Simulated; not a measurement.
# Cs4As2, PBE: a self-consistent calculation at fixed positions

Program: an electronic-structure code (development build), plane waves with its own PAW datasets. The cell is a known structure type with other elements put in, then strained and with its atoms displaced. It was generated, and needn't be a real material.

## Input

Lengths are in Å, energies in eV and positions fractional. Keys for the starting density, mixing and convergence are left out.

```yaml
crystal:
  lattice:
    - [-0.019592, 5.519112, 0.02146]
    - [5.553603, -0.019592, 0.041161]
    - [2.695393, 2.712423, -9.470176]
  atoms:
    - { symbol: Cs, position: [0.519529, 0.023875, 0.003194] }
    - { symbol: Cs, position: [0.015852, 0.567672, 0.985518] }
    - { symbol: Cs, position: [0.361917, 0.353212, 0.351988] }
    - { symbol: Cs, position: [0.672599, 0.618698, 0.65594] }
    - { symbol: As, position: [0.162292, 0.161371, 0.738122] }
    - { symbol: As, position: [0.905418, 0.827466, 0.275583] }
kpoints:
  mp_grid: { grid: [4, 4, 2], shift: [0.5, 0.5, 0.0] }
magnetization:
  spin_polarized: false
scf:
  occupations: { method: fermi_dirac }
  lower_state_search: "off"
hamiltonian:
  pseudopotentials: { kind: paw }
  xc: pbe
basis:
  ecutwfc: 420
```

## Result

- Free energy: -32395.6296 eV per cell, -5399.2716 eV per atom (its zero depends on the PAW datasets)
- Energy extrapolated to zero smearing: -32395.4475 eV per cell
- Valence electrons: 66
- k-points at the start of the run: 16
- Spin: not polarised

Electrons near each atom are the smooth valence density's integral over a sphere (radii in Å: Cs 1.40, As 1.40). The spheres may overlap, only waves up to 11 Å⁻¹ are summed, and the values aren't ionic charges.

| Atom | Electrons |
|---|---|
| Cs 1 | 6.70 |
| Cs 2 | 6.71 |
| Cs 3 | 6.68 |
| Cs 4 | 6.68 |
| As 5 | 13.81 |
| As 6 | 13.78 |

Long-wave Fourier components of the smooth valence density, as its integral over the cell times exp(-iG·r), in electrons:

| h k l | d, Å | Re | Im |
|---|---|---|---|
| 0 0 1 | 9.501 | 3.09 | 0.93 |
| 0 1 0 | 5.352 | 5.74 | 1.30 |
| 1 0 0 | 5.311 | 11.4 | -3.03 |
| 0 1 1 | 5.309 | 19.1 | 0.61 |
| 1 0 1 | 5.289 | 12.3 | -2.89 |
| 0 0 2 | 4.750 | -17.7 | 3.10 |
| 0 1 -1 | 4.207 | -11.8 | 1.11 |
| 1 0 -1 | 4.177 | -9.22 | 2.01 |
| 0 1 2 | 4.145 | -7.35 | 1.42 |
| 1 0 2 | 4.145 | -9.91 | 5.66 |
| 1 -1 0 | 3.929 | 22.0 | -8.92 |
| 1 1 1 | 3.901 | 22.4 | -2.25 |
| 1 -1 1 | 3.637 | -19.2 | 1.43 |
| 1 1 0 | 3.629 | -15.8 | 4.31 |

This state isn't known to be the ground state.
